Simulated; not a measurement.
# Cu4Si2Zr3, RPBE: a self-consistent calculation at fixed positions

Program: an electronic-structure code (development build), plane waves with its own PAW datasets. The cell is a slab in vacuum. It was generated, and needn't be a real material.

## Input

Lengths are in Å, energies in eV and positions fractional. Keys for the starting density, mixing and convergence are left out.

```yaml
crystal:
  lattice:
    - [6.358456, 0.0, 0.0]
    - [0.033718, -3.824881, 0.0]
    - [0.0, 0.0, 15.737643]
  atoms:
    - { symbol: Cu, position: [0.497284, 0.499804, 0.31481], spin: 1.0 }
    - { symbol: Cu, position: [0.577177, 0.062471, 0.205256], spin: 1.0 }
    - { symbol: Cu, position: [0.179083, 0.029023, 0.315318], spin: 1.0 }
    - { symbol: Cu, position: [0.060986, 0.051659, 0.033269], spin: 1.0 }
    - { symbol: Si, position: [0.459041, 0.020719, 0.078425], spin: 0.0 }
    - { symbol: Si, position: [0.962879, 0.01371, 0.192563], spin: 0.0 }
    - { symbol: Zr, position: [0.727806, 0.524823, 0.12141], spin: 0.0 }
    - { symbol: Zr, position: [0.898903, 0.498164, 0.309521], spin: 0.0 }
    - { symbol: Zr, position: [0.249112, 0.429595, 0.151005], spin: 0.0 }
kpoints:
  mp_grid: { grid: [3, 5, 1], shift: [0.0, 0.5, 0.0] }
magnetization:
  spin_polarized: true
scf:
  occupations: { method: methfessel_paxton, width: 0.2927 }
hamiltonian:
  pseudopotentials: { kind: paw }
  xc: rpbe
basis:
  ecutwfc: 420
```

## Result

- Free energy: -40367.4557 eV per cell, -4485.2729 eV per atom (its zero depends on the PAW datasets)
- Energy extrapolated to zero smearing: -40367.4489 eV per cell
- Valence electrons: 120
- k-points at the start of the run: 8
- Spin: collinear
- Total spin moment of the cell: about 0.3 μB

Electrons near each atom are the smooth valence density's integral over a sphere (radii in Å: Cu 1.40, Si 1.40, Zr 1.40). The spheres may overlap, only waves up to 11 Å⁻¹ are summed, and the values aren't ionic charges. The spin moments are the program's own, from other spheres that don't overlap.

| Atom | Electrons | Spin moment, μB |
|---|---|---|
| Cu 1 | 18.35 | 0.01 |
| Cu 2 | 19.12 | 0.01 |
| Cu 3 | 18.55 | 0.02 |
| Cu 4 | 18.28 | 0.01 |
| Si 5 | 3.84 | 0.00 |
| Si 6 | 3.84 | 0.00 |
| Zr 7 | 10.27 | 0.01 |
| Zr 8 | 10.12 | 0.07 |
| Zr 9 | 10.30 | 0.01 |

Long-wave Fourier components of the smooth valence density, as its integral over the cell times exp(-iG·r), in electrons:

| h k l | d, Å | Re | Im |
|---|---|---|---|
| 0 0 1 | 15.738 | 24.3 | -90.1 |
| 0 0 2 | 7.869 | -35.1 | -9.14 |
| 1 0 0 | 6.358 | -2.77 | -9.06 |
| 1 0 1 | 5.895 | 6.32 | 14.2 |
| 1 0 -1 | 5.895 | 14.2 | -11.9 |
| 0 0 3 | 5.246 | 24.6 | 6.03 |
| 1 0 2 | 4.946 | 35.0 | -2.39 |
| 1 0 -2 | 4.946 | 15.3 | -4.47 |
| 1 0 3 | 4.046 | 15.7 | -33.6 |
| 1 0 -3 | 4.046 | 21.7 | -3.53 |
| 0 0 4 | 3.934 | 1.94 | -33.2 |
| 0 1 0 | 3.825 | 11.7 | -16.8 |
| 0 1 1 | 3.717 | 2.59 | -9.04 |
| 0 1 -1 | 3.717 | 26.0 | -4.54 |

This state isn't known to be the ground state.
